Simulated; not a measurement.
# Tl3Bi3, r2SCANh: a self-consistent calculation at fixed positions

Program: an electronic-structure code (development build), plane waves with its own PAW datasets. The cell is a known structure type with other elements put in, at an estimated volume. It was generated, and needn't be a real material.

## Input

Lengths are in Å, energies in eV and positions fractional. Keys for the starting density, mixing and convergence are left out.

```yaml
crystal:
  lattice:
    - [3.12976, 5.4209, 0.0]
    - [-3.12976, 5.4209, 0.0]
    - [0.0, 0.0, 5.180716]
  atoms:
    - { symbol: Tl, position: [0.5, 0.5, 0.0] }
    - { symbol: Tl, position: [0.5, 0.0, 0.0] }
    - { symbol: Tl, position: [0.0, 0.5, 0.0] }
    - { symbol: Bi, position: [0.0, 0.0, 0.0] }
    - { symbol: Bi, position: [0.3333, 0.3334, 0.5] }
    - { symbol: Bi, position: [0.6666, 0.6667, 0.5] }
kpoints:
  mp_grid: { grid: [2, 2, 3], shift: [0, 0, 0] }
magnetization:
  spin_polarized: false
scf:
  occupations: { method: fermi_dirac, width: 0.0281 }
hamiltonian:
  pseudopotentials: { kind: paw }
  xc: r2scanh
basis:
  ecutwfc: 500
```

## Result

The hybrid ran on the mesh above. Its free energy and density were then corrected to a 4×4×4 mesh, by adding the change that an r2SCAN run showed between the two meshes.

- Free energy: -71599.6673 eV per cell, -11933.2779 eV per atom (its zero depends on the PAW datasets)
- Valence electrons: 84
- k-points at the start of the run: 6
- Spin: not polarised

Electrons near each atom are the smooth valence density's integral over a sphere (radii in Å: Tl 1.40, Bi 1.40). The spheres may overlap, only waves up to 11 Å⁻¹ are summed, and the values aren't ionic charges.

| Atom | Electrons |
|---|---|
| Tl 1 | 11.43 |
| Tl 2 | 11.44 |
| Tl 3 | 11.44 |
| Bi 4 | 12.85 |
| Bi 5 | 12.80 |
| Bi 6 | 12.80 |

Long-wave Fourier components of the smooth valence density, as its integral over the cell times exp(-iG·r), in electrons:

| h k l | d, Å | Re | Im |
|---|---|---|---|
| 0 1 0 | 5.421 | -10.3 | 0.00 |
| 1 0 0 | 5.421 | -10.3 | 0.00 |
| 1 1 0 | 5.421 | -10.3 | 0.00 |
| 0 0 1 | 5.181 | 19.0 | 0.00 |
| 0 1 1 | 3.745 | 10.8 | 0.00 |
| 0 1 -1 | 3.745 | 10.8 | 0.00 |
| 1 0 1 | 3.745 | 10.8 | 0.00 |
| 1 0 -1 | 3.745 | 10.8 | 0.00 |
| 1 1 1 | 3.745 | 10.8 | 0.00 |
| 1 1 -1 | 3.745 | 10.8 | 0.00 |
| 1 -1 0 | 3.130 | 17.5 | 0.01 |
| 1 2 0 | 3.130 | 17.5 | -0.01 |
| 2 1 0 | 3.130 | 17.5 | 0.01 |
| 0 2 0 | 2.711 | 18.6 | 0.00 |

This state isn't known to be the ground state.
